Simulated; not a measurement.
# Cl15Os4Br, r2SCAN: a self-consistent calculation at fixed positions

Program: an electronic-structure code (development build), plane waves with its own PAW datasets. The cell is a crystal's, with a point defect. It was generated, and needn't be a real material.

## Input

Lengths are in Å, energies in eV and positions fractional. Keys for the starting density, mixing and convergence are left out.

```yaml
crystal:
  lattice:
    - [8.234504, 8.54293, -0.030081]
    - [4.115206, -4.269516, 0.018286]
    - [-0.002914, 0.028499, -7.331033]
  atoms:
    - { symbol: Cl, position: [0.119017, 0.844294, 0.271408] }
    - { symbol: Cl, position: [0.078517, 0.820371, 0.744176] }
    - { symbol: Cl, position: [0.587235, 0.800482, 0.223213] }
    - { symbol: Cl, position: [0.574331, 0.80093, 0.78075] }
    - { symbol: Cl, position: [0.412997, 0.13026, 0.227654] }
    - { symbol: Cl, position: [0.400702, 0.162937, 0.69365] }
    - { symbol: Cl, position: [0.905044, 0.195721, 0.225946] }
    - { symbol: Cl, position: [0.893563, 0.195555, 0.758274] }
    - { symbol: Os, position: [0.017211, 0.981744, 0.031937] }
    - { symbol: Os, position: [0.978368, 0.999682, 0.469105] }
    - { symbol: Os, position: [0.499016, 0.934595, 0.009596] }
    - { symbol: Os, position: [0.50242, 0.960505, 0.506962] }
    - { symbol: Cl, position: [0.146779, 0.309537, 0.989416] }
    - { symbol: Cl, position: [0.151703, 0.230773, 0.472093] }
    - { symbol: Cl, position: [0.636981, 0.252794, 0.970019] }
    - { symbol: Cl, position: [0.605446, 0.294084, 0.496714] }
    - { symbol: Br, position: [0.355142, 0.636963, 0.991644] }
    - { symbol: Cl, position: [0.353577, 0.686561, 0.524662] }
    - { symbol: Cl, position: [0.869188, 0.694901, 0.994902] }
    - { symbol: Cl, position: [0.848084, 0.744748, 0.506332] }
kpoints:
  mp_grid: { grid: [2, 3, 3], shift: [0.5, 0.0, 0.5] }
magnetization:
  spin_polarized: false
scf:
  occupations: { method: fermi_dirac }
  lower_state_search: "off"
hamiltonian:
  pseudopotentials: { kind: paw }
  xc: r2scan
basis:
  ecutwfc: 500
```

## Result

- Free energy: -64640.6625 eV per cell, -3232.0331 eV per atom (its zero depends on the PAW datasets)
- Energy extrapolated to zero smearing: -64640.2789 eV per cell
- Valence electrons: 176
- k-points at the start of the run: 9
- Spin: not polarised

Electrons near each atom are the smooth valence density's integral over a sphere (radii in Å: Cl 1.28, Os 1.40, Br 1.40). The spheres may overlap, only waves up to 11 Å⁻¹ are summed, and the values aren't ionic charges.

| Atom | Electrons |
|---|---|
| Cl 1 | 6.26 |
| Cl 2 | 6.19 |
| Cl 3 | 6.49 |
| Cl 4 | 6.54 |
| Cl 5 | 6.32 |
| Cl 6 | 6.31 |
| Cl 7 | 6.28 |
| Cl 8 | 6.09 |
| Os 9 | 14.59 |
| Os 10 | 14.76 |
| Os 11 | 15.38 |
| Os 12 | 14.82 |
| Cl 13 | 6.13 |
| Cl 14 | 6.16 |
| Cl 15 | 6.15 |
| Cl 16 | 6.22 |
| Br 17 | 6.08 |
| Cl 18 | 6.18 |
| Cl 19 | 6.14 |
| Cl 20 | 6.31 |

Long-wave Fourier components of the smooth valence density, as its integral over the cell times exp(-iG·r), in electrons:

| h k l | d, Å | Re | Im |
|---|---|---|---|
| 1 0 0 | 11.857 | -2.85 | -1.94 |
| 0 0 1 | 7.331 | 1.01 | -3.77 |
| 1 0 1 | 6.249 | -0.41 | -5.21 |
| 1 0 -1 | 6.222 | 2.71 | 5.69 |
| 2 0 0 | 5.929 | 62.4 | 1.45 |
| 0 1 0 | 5.926 | 61.1 | 9.15 |
| 1 -1 0 | 5.380 | 2.78 | 7.02 |
| 1 1 0 | 5.224 | 1.79 | -6.03 |
| 0 1 -1 | 4.622 | -4.21 | 10.3 |
| 2 0 1 | 4.621 | -1.65 | -9.86 |
| 2 0 -1 | 4.599 | 3.37 | -2.83 |
| 0 1 1 | 4.595 | -5.02 | -4.11 |
| 1 -1 1 | 4.353 | -3.45 | -0.84 |
| 1 -1 -1 | 4.322 | -3.24 | 8.80 |

This state isn't known to be the ground state.
